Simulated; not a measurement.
# Co2TaGa, a composed functional: a self-consistent calculation at fixed positions

Program: an electronic-structure code (development build), plane waves with its own PAW datasets. The cell is strained, with displaced atoms. It was generated, and needn't be a real material.

## Input

Lengths are in Å, energies in eV and positions fractional. Keys for the starting density, mixing and convergence are left out.

```yaml
crystal:
  lattice:
    - [0.027395, 2.996669, 3.005934]
    - [2.961722, 0.01947, 3.013859]
    - [2.97547, 3.018342, 0.005722]
  atoms:
    - { symbol: Co, position: [0.198763, 0.307316, 0.246499], spin: 3.0 }
    - { symbol: Co, position: [0.754396, 0.727773, 0.781273], spin: -3.0 }
    - { symbol: Ta, position: [0.54498, 0.476945, 0.472688] }
    - { symbol: Ga, position: [0.026626, 0.007856, 0.969285] }
kpoints:
  mp_grid: { grid: [5, 5, 5], shift: [0, 0, 0] }
magnetization:
  spin_polarized: true
scf:
  occupations: { method: fermi_dirac }
hamiltonian:
  pseudopotentials: { kind: paw }
  xc:
    exchange: pbe
    correlation: pbe
    exx: { coeff: 0.225, omega: 0.164 }
basis:
  ecutwfc: 420
```

## Result

- Free energy: -23965.6097 eV per cell, -5991.4024 eV per atom (its zero depends on the PAW datasets)
- Energy extrapolated to zero smearing: -23965.6029 eV per cell
- Valence electrons: 60
- k-points at the start of the run: 63
- Spin: collinear
- Total spin moment of the cell: about -2.0 μB

Electrons near each atom are the smooth valence density's integral over a sphere (radii in Å: Co 1.39, Ta 1.40, Ga 1.40). The spheres may overlap, only waves up to 11 Å⁻¹ are summed, and the values aren't ionic charges. The spin moments are the program's own, from other spheres that don't overlap.

| Atom | Electrons | Spin moment, μB |
|---|---|---|
| Co 1 | 17.20 | -1.28 |
| Co 2 | 17.12 | -1.38 |
| Ta 3 | 11.37 | 0.19 |
| Ga 4 | 12.50 | 0.01 |

Long-wave Fourier components of the smooth valence density, as the integral over the cell of the density times exp(-iG·r), in electrons:

| h k l | d, Å | Re | Im |
|---|---|---|---|
| 1 1 1 | 3.469 | 1.27 | -0.44 |
| 0 0 1 | 3.460 | 5.09 | 0.29 |
| 0 1 0 | 3.438 | -4.38 | -0.86 |
| 1 0 0 | 3.426 | 7.06 | 1.19 |
| 1 1 0 | 3.007 | -9.88 | -3.83 |
| 1 0 1 | 2.998 | -8.67 | -1.97 |
| 0 1 1 | 2.955 | -9.36 | 8.25 |
| 0 1 -1 | 2.124 | 29.7 | -2.27 |
| 2 1 1 | 2.122 | 30.3 | -0.39 |
| 1 1 2 | 2.119 | 30.5 | -0.74 |
| 1 2 1 | 2.112 | 30.3 | -2.98 |
| 1 0 -1 | 2.103 | 29.4 | 0.49 |
| 1 -1 0 | 2.090 | 27.9 | 2.25 |
| 2 2 1 | 1.814 | 2.77 | -1.21 |

This state isn't known to be the ground state.
